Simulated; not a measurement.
# Sr3O7Ti2, a composed functional: a self-consistent calculation at fixed positions

Program: an electronic-structure code (development build), plane waves with its own PAW datasets. The cell is strained, with displaced atoms. It was generated, and needn't be a real material.

## Input

Lengths are in Å, energies in eV and positions fractional. Keys for the starting density, mixing and convergence are left out.

```yaml
crystal:
  lattice:
    - [-0.03016, 3.84077, 0.008465]
    - [3.760227, -0.03016, -0.026737]
    - [1.934979, 1.883159, -9.65009]
  atoms:
    - { symbol: Sr, position: [0.500297, 0.489807, 0.006666] }
    - { symbol: O, position: [0.007645, 0.001893, 0.995162] }
    - { symbol: Sr, position: [0.297604, 0.303455, 0.366517] }
    - { symbol: Sr, position: [0.672022, 0.703426, 0.624066] }
    - { symbol: O, position: [0.191656, 0.197756, 0.617823] }
    - { symbol: O, position: [0.82483, 0.803311, 0.386805] }
    - { symbol: O, position: [0.601025, 0.085106, 0.809084] }
    - { symbol: O, position: [0.091898, 0.596912, 0.81254] }
    - { symbol: O, position: [0.388494, 0.909678, 0.192329] }
    - { symbol: O, position: [0.902376, 0.408331, 0.185373] }
    - { symbol: Ti, position: [0.095881, 0.106536, 0.803369], spin: 1.0 }
    - { symbol: Ti, position: [0.903239, 0.901491, 0.185927], spin: 1.0 }
kpoints:
  mp_grid: { grid: [5, 5, 2], shift: [0.0, 0.0, 0.0] }
magnetization:
  spin_polarized: true
scf:
  occupations: { method: fermi_dirac }
hamiltonian:
  pseudopotentials: { kind: paw }
  xc: { exchange: b88, correlation: lyp }
basis:
  ecutwfc: 420
```

## Result

- Free energy: -19685.8738 eV per cell, -1640.4895 eV per atom (its zero depends on the PAW datasets)
- Energy extrapolated to zero smearing: -19685.8738 eV per cell
- Valence electrons: 96
- k-points at the start of the run: 26
- Spin: collinear, with every site's spin moment under 0.01 μB

Electrons near each atom are the smooth valence density's integral over a sphere (radii in Å: Sr 1.40, O 0.95, Ti 1.40). The spheres may overlap, only waves up to 11 Å⁻¹ are summed, and the values aren't ionic charges.

| Atom | Electrons |
|---|---|
| Sr 1 | 8.18 |
| O 2 | 5.88 |
| Sr 3 | 8.21 |
| Sr 4 | 8.22 |
| O 5 | 5.79 |
| O 6 | 5.75 |
| O 7 | 5.83 |
| O 8 | 5.85 |
| O 9 | 5.85 |
| O 10 | 5.87 |
| Ti 11 | 13.00 |
| Ti 12 | 12.75 |

Long-wave Fourier components of the smooth valence density, as its integral over the cell times exp(-iG·r), in electrons:

| h k l | d, Å | Re | Im |
|---|---|---|---|
| 0 0 1 | 9.640 | 10.5 | -0.13 |
| 0 0 2 | 4.820 | -16.7 | -1.25 |
| 1 0 0 | 3.769 | 13.1 | -0.94 |
| 1 0 1 | 3.763 | 11.2 | -0.19 |
| 0 1 1 | 3.700 | 11.3 | 0.12 |
| 0 1 0 | 3.680 | 12.5 | -0.39 |
| 1 0 -1 | 3.303 | -2.13 | 0.59 |
| 1 0 2 | 3.290 | -2.51 | 2.44 |
| 0 1 2 | 3.265 | -2.97 | 0.85 |
| 0 1 -1 | 3.225 | -3.50 | -1.14 |
| 0 0 3 | 3.213 | -7.90 | -1.24 |
| 1 0 -2 | 2.727 | -12.2 | -0.09 |
| 1 0 3 | 2.715 | -11.7 | -2.97 |
| 0 1 3 | 2.711 | -11.8 | -1.26 |

This state isn't known to be the ground state.
